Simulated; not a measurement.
# Sb3CuHf2, a composed functional: a self-consistent calculation at fixed positions

Program: an electronic-structure code (development build), plane waves with its own PAW datasets. The cell is strained, with displaced atoms. It was generated, and needn't be a real material.

## Input

Lengths are in Å, energies in eV and positions fractional. Keys for the starting density, mixing and convergence are left out.

```yaml
crystal:
  lattice:
    - [4.011766, 0.048811, 0.029789]
    - [0.048811, 3.898697, -0.020851]
    - [0.065286, -0.045698, 8.475673]
  atoms:
    - { symbol: Sb, position: [0.396823, 0.604857, 0.978923], spin: 0.0 }
    - { symbol: Cu, position: [0.984642, 0.003314, 0.994954], spin: 1.0 }
    - { symbol: Hf, position: [0.956712, 0.498617, 0.721792], spin: 0.0 }
    - { symbol: Hf, position: [0.515526, 0.054299, 0.234241], spin: 0.0 }
    - { symbol: Sb, position: [0.037671, 0.548395, 0.367926], spin: 0.0 }
    - { symbol: Sb, position: [0.387175, 0.0283, 0.61744], spin: 0.0 }
kpoints:
  mp_grid: { grid: [3, 3, 1], shift: [0, 0, 0] }
magnetization:
  spin_polarized: true
scf:
  occupations: { method: fermi_dirac }
hamiltonian:
  pseudopotentials: { kind: paw }
  xc:
    exchange: pbe
    correlation: pbe
    exx: [{ coeff: 0.23, omega: 0.838 }, { coeff: 0.043 }]
basis:
  ecutwfc: 420
```

## Result

The hybrid ran on the mesh above. Its free energy and density were then corrected to a 5×5×2 mesh, by adding the change that a PBE run showed between the two meshes.

- Free energy: -57531.4987 eV per cell, -9588.5831 eV per atom (its zero depends on the PAW datasets)
- Valence electrons: 116
- k-points at the start of the run: 5
- Spin: collinear, with every site's spin moment under 0.01 μB

Electrons near each atom are the smooth valence density's integral over a sphere (radii in Å: Sb 1.40, Cu 1.40, Hf 1.40). The spheres may overlap, only waves up to 11 Å⁻¹ are summed, and the values aren't ionic charges.

| Atom | Electrons |
|---|---|
| Sb 1 | 13.38 |
| Cu 2 | 18.76 |
| Hf 3 | 23.98 |
| Hf 4 | 23.86 |
| Sb 5 | 13.21 |
| Sb 6 | 13.29 |

Long-wave Fourier components of the smooth valence density, as its integral over the cell times exp(-iG·r), in electrons:

| h k l | d, Å | Re | Im |
|---|---|---|---|
| 0 0 1 | 8.475 | 10.5 | 1.23 |
| 0 0 2 | 4.237 | -12.5 | -7.35 |
| 1 0 0 | 4.011 | 9.17 | -7.29 |
| 0 1 0 | 3.898 | 6.74 | 0.67 |
| 1 0 1 | 3.647 | 1.63 | 25.6 |
| 1 0 -1 | 3.604 | 1.14 | -23.1 |
| 0 1 -1 | 3.556 | 15.6 | 28.0 |
| 0 1 1 | 3.526 | 8.45 | -19.0 |
| 1 0 2 | 2.935 | 7.05 | 1.86 |
| 1 0 -2 | 2.891 | 7.90 | -21.4 |
| 0 1 -2 | 2.885 | 16.1 | 24.9 |
| 0 1 2 | 2.853 | 2.96 | -4.58 |
| 1 1 0 | 2.830 | -23.0 | 3.52 |
| 0 0 3 | 2.825 | 37.3 | 7.83 |

This state isn't known to be the ground state.
